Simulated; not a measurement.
# Ir4Cd2, r2SCAN: a self-consistent calculation at fixed positions

Program: an electronic-structure code (development build), plane waves with its own PAW datasets. The cell is a known structure type with other elements put in, then strained and with its atoms displaced. It was generated, and needn't be a real material.

## Input

Lengths are in Å, energies in eV and positions fractional. Keys for the starting density, mixing and convergence are left out.

```yaml
crystal:
  lattice:
    - [0.025463, 3.751182, 3.744793]
    - [3.827941, 0.033643, 3.736613]
    - [3.835373, 3.750433, 0.026211]
  atoms:
    - { symbol: Ir, position: [0.622265, 0.611416, 0.666442] }
    - { symbol: Ir, position: [0.119032, 0.630705, 0.641397] }
    - { symbol: Ir, position: [0.634969, 0.594292, 0.129601] }
    - { symbol: Ir, position: [0.636352, 0.145145, 0.624136] }
    - { symbol: Cd, position: [0.001698, 0.990129, 0.00988] }
    - { symbol: Cd, position: [0.265546, 0.213755, 0.258051] }
kpoints:
  mp_grid: { grid: [4, 4, 4], shift: [0.5, 0.0, 0.0] }
magnetization:
  spin_polarized: false
scf:
  occupations: { method: cold, width: 0.115 }
  lower_state_search: "off"
hamiltonian:
  pseudopotentials: { kind: paw }
  xc: r2scan
basis:
  ecutwfc: 500
```

## Result

- Free energy: -64329.7072 eV per cell, -10721.6179 eV per atom (its zero depends on the PAW datasets)
- Energy extrapolated to zero smearing: -64329.7061 eV per cell
- Valence electrons: 108
- k-points at the start of the run: 32
- Spin: not polarised

Electrons near each atom are the smooth valence density's integral over a sphere (radii in Å: Ir 1.40, Cd 1.40). The spheres may overlap, only waves up to 11 Å⁻¹ are summed, and the values aren't ionic charges.

| Atom | Electrons |
|---|---|
| Ir 1 | 16.10 |
| Ir 2 | 16.06 |
| Ir 3 | 16.13 |
| Ir 4 | 16.09 |
| Cd 5 | 18.62 |
| Cd 6 | 18.63 |

Long-wave Fourier components of the smooth valence density, as its integral over the cell times exp(-iG·r), in electrons:

| h k l | d, Å | Re | Im |
|---|---|---|---|
| 1 1 1 | 4.374 | -3.63 | -1.93 |
| 1 0 0 | 4.335 | -2.25 | 3.40 |
| 0 0 1 | 4.333 | 0.34 | 3.82 |
| 0 1 0 | 4.322 | -1.75 | 0.07 |
| 0 1 1 | 3.819 | -4.06 | -2.67 |
| 1 0 1 | 3.734 | -1.67 | 1.44 |
| 1 1 0 | 3.727 | 5.19 | -1.26 |
| 1 1 2 | 2.681 | 25.0 | -0.99 |
| 1 2 1 | 2.674 | 24.0 | 9.19 |
| 1 0 -1 | 2.661 | 24.2 | 0.84 |
| 1 -1 0 | 2.658 | 23.5 | -8.81 |
| 2 1 1 | 2.650 | 24.2 | -0.61 |
| 0 1 -1 | 2.626 | 23.4 | 7.64 |
| 1 2 2 | 2.303 | 22.5 | -20.9 |

This state isn't known to be the ground state.
